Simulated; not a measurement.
# Ir4Ga4, PBE: a self-consistent calculation at fixed positions

Program: an electronic-structure code (development build), plane waves with its own PAW datasets. The cell is strained, with displaced atoms. It was generated, and needn't be a real material.

## Input

Lengths are in Å, energies in eV and positions fractional. Keys for the starting density, mixing and convergence are left out.

```yaml
crystal:
  lattice:
    - [2.930308, 2.960499, -2.918382]
    - [-2.949686, 2.973123, 2.911627]
    - [2.913107, -0.013066, 2.888115]
  atoms:
    - { symbol: Ir, position: [0.204212, 0.253359, 0.486926] }
    - { symbol: Ir, position: [0.740673, 0.718858, 0.478481] }
    - { symbol: Ir, position: [0.520046, 0.955012, 0.961035] }
    - { symbol: Ir, position: [0.988254, 0.459137, 0.037248] }
    - { symbol: Ga, position: [0.031097, 0.029422, 0.982507] }
    - { symbol: Ga, position: [0.498295, 0.505057, 0.04413] }
    - { symbol: Ga, position: [0.747708, 0.245853, 0.465864] }
    - { symbol: Ga, position: [0.244344, 0.759145, 0.520081] }
kpoints:
  mp_grid: { grid: [4, 4, 5], shift: [0.0, 0.5, 0.5] }
magnetization:
  spin_polarized: false
scf:
  occupations: { method: fermi_dirac }
  lower_state_search: "off"
hamiltonian:
  pseudopotentials: { kind: paw }
  xc: pbe
basis:
  ecutwfc: 420
```

## Result

- Free energy: -62871.4769 eV per cell, -7858.9346 eV per atom (its zero depends on the PAW datasets)
- Energy extrapolated to zero smearing: -62871.4267 eV per cell
- Valence electrons: 120
- k-points at the start of the run: 40
- Spin: not polarised

Electrons near each atom are the smooth valence density's integral over a sphere (radii in Å: Ir 1.40, Ga 1.40). The spheres may overlap, only waves up to 11 Å⁻¹ are summed, and the values aren't ionic charges.

| Atom | Electrons |
|---|---|
| Ir 1 | 16.58 |
| Ir 2 | 16.50 |
| Ir 3 | 16.48 |
| Ir 4 | 16.61 |
| Ga 5 | 13.09 |
| Ga 6 | 13.19 |
| Ga 7 | 13.21 |
| Ga 8 | 12.90 |

Long-wave Fourier components of the smooth valence density, as its integral over the cell times exp(-iG·r), in electrons:

| h k l | d, Å | Re | Im |
|---|---|---|---|
| 0 1 0 | 4.830 | -2.33 | -1.61 |
| 1 0 0 | 4.816 | 3.19 | 1.03 |
| 1 -1 0 | 4.140 | 0.58 | 9.04 |
| 0 0 1 | 4.102 | -0.71 | -5.27 |
| 0 1 -1 | 3.142 | 5.25 | -9.73 |
| 1 0 -1 | 3.123 | -6.14 | 1.42 |
| 1 0 1 | 3.123 | 1.41 | -1.58 |
| 0 1 1 | 3.111 | -2.16 | 7.62 |
| 1 1 0 | 2.967 | -2.77 | -13.4 |
| 1 -1 1 | 2.926 | -1.95 | 2.17 |
| 1 -1 -1 | 2.901 | -1.31 | 7.59 |
| 1 -2 0 | 2.505 | -5.88 | 2.46 |
| 2 -1 0 | 2.500 | 2.95 | -4.03 |
| 0 2 0 | 2.415 | -2.15 | 2.41 |

This state isn't known to be the ground state.
